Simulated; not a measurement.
# Fe2Ti2O6, PBE +U: a self-consistent calculation at fixed positions

Program: an electronic-structure code (development build), plane waves with its own PAW datasets. The cell matches entry 9000907 of the Crystallography Open Database, at 1.036 times its volume per atom.

## Input

Lengths are in Å, energies in eV and positions fractional. Keys for the starting density, mixing and convergence are left out.

```yaml
crystal:
  lattice:
    - [2.58441128, 1.49210793, 4.76564833]
    - [-2.58441128, 1.49210793, 4.76564833]
    - [0.0, -2.98422598, 4.76564833]
  atoms:
    - { symbol: Fe, position: [0.35605, 0.35605, 0.35605] }
    - { symbol: Fe, position: [0.64395, 0.64395, 0.64395] }
    - { symbol: Ti, position: [0.14676, 0.14676, 0.14676] }
    - { symbol: Ti, position: [0.85324, 0.85324, 0.85324] }
    - { symbol: O, position: [0.56275, 0.95115, 0.22047] }
    - { symbol: O, position: [0.22047, 0.56275, 0.95115] }
    - { symbol: O, position: [0.95115, 0.22047, 0.56275] }
    - { symbol: O, position: [0.43725, 0.04885, 0.77953] }
    - { symbol: O, position: [0.77953, 0.43725, 0.04885] }
    - { symbol: O, position: [0.04885, 0.77953, 0.43725] }
kpoints:
  mp_grid: { grid: [4, 4, 4], shift: [0.0, 0.0, 0.0] }
magnetization:
  spin_polarized: true
scf:
  occupations: { method: methfessel_paxton, width: 0.0572 }
hamiltonian:
  pseudopotentials: { kind: paw }
  xc: pbe
  hubbard:
    projectors: all-electron-ortho-atomic
    sites:
      - { species: Fe, l: d, u_eff: 1.07 }
      - { species: Ti, l: d, u_eff: 6.06 }
basis:
  ecutwfc: 420
```

## Result

- Free energy: -17360.9870 eV per cell, -1736.0987 eV per atom (its zero depends on the PAW datasets)
- Energy extrapolated to zero smearing: -17360.9870 eV per cell
- Valence electrons: 92
- k-points at the start of the run: 36 (the crystal's symmetry wasn't imposed)
- Spin: collinear
- Total spin moment of the cell: about 8.0 μB

Electrons near each atom are the smooth valence density's integral over a sphere (radii in Å: Fe 1.40, Ti 1.40, O 0.95). The spheres may overlap, only waves up to 11 Å⁻¹ are summed, and the values aren't ionic charges. The spin moments are the program's own, from other spheres that don't overlap.

| Atom | Electrons | Spin moment, μB |
|---|---|---|
| Fe 1 | 15.28 | 3.38 |
| Fe 2 | 15.28 | 3.38 |
| Ti 3 | 11.69 | 0.07 |
| Ti 4 | 11.69 | 0.07 |
| O 5 | 5.75 | 0.06 |
| O 6 | 5.75 | 0.06 |
| O 7 | 5.75 | 0.07 |
| O 8 | 5.75 | 0.06 |
| O 9 | 5.75 | 0.07 |
| O 10 | 5.75 | 0.06 |

Long-wave Fourier components of the smooth valence density, as its integral over the cell times exp(-iG·r), in electrons:

| h k l | d, Å | Re | Im |
|---|---|---|---|
| 1 1 1 | 4.766 | 4.28 | 0.01 |
| 0 0 1 | 4.272 | -3.34 | 0.03 |
| 0 1 0 | 4.272 | -3.32 | 0.01 |
| 1 0 0 | 4.272 | -3.35 | -0.04 |
| 0 1 1 | 3.794 | -13.6 | -0.06 |
| 1 0 1 | 3.794 | -13.6 | 0.01 |
| 1 1 0 | 3.794 | -13.6 | 0.04 |
| 1 1 2 | 2.793 | -28.4 | 0.06 |
| 1 2 1 | 2.793 | -28.3 | 0.02 |
| 2 1 1 | 2.793 | -28.4 | -0.06 |
| 0 1 -1 | 2.584 | 21.5 | 0.00 |
| 1 0 -1 | 2.584 | 21.6 | 0.01 |
| 1 -1 0 | 2.584 | 21.5 | 0.00 |
| 1 2 2 | 2.410 | 1.36 | -0.16 |

This state isn't known to be the ground state.
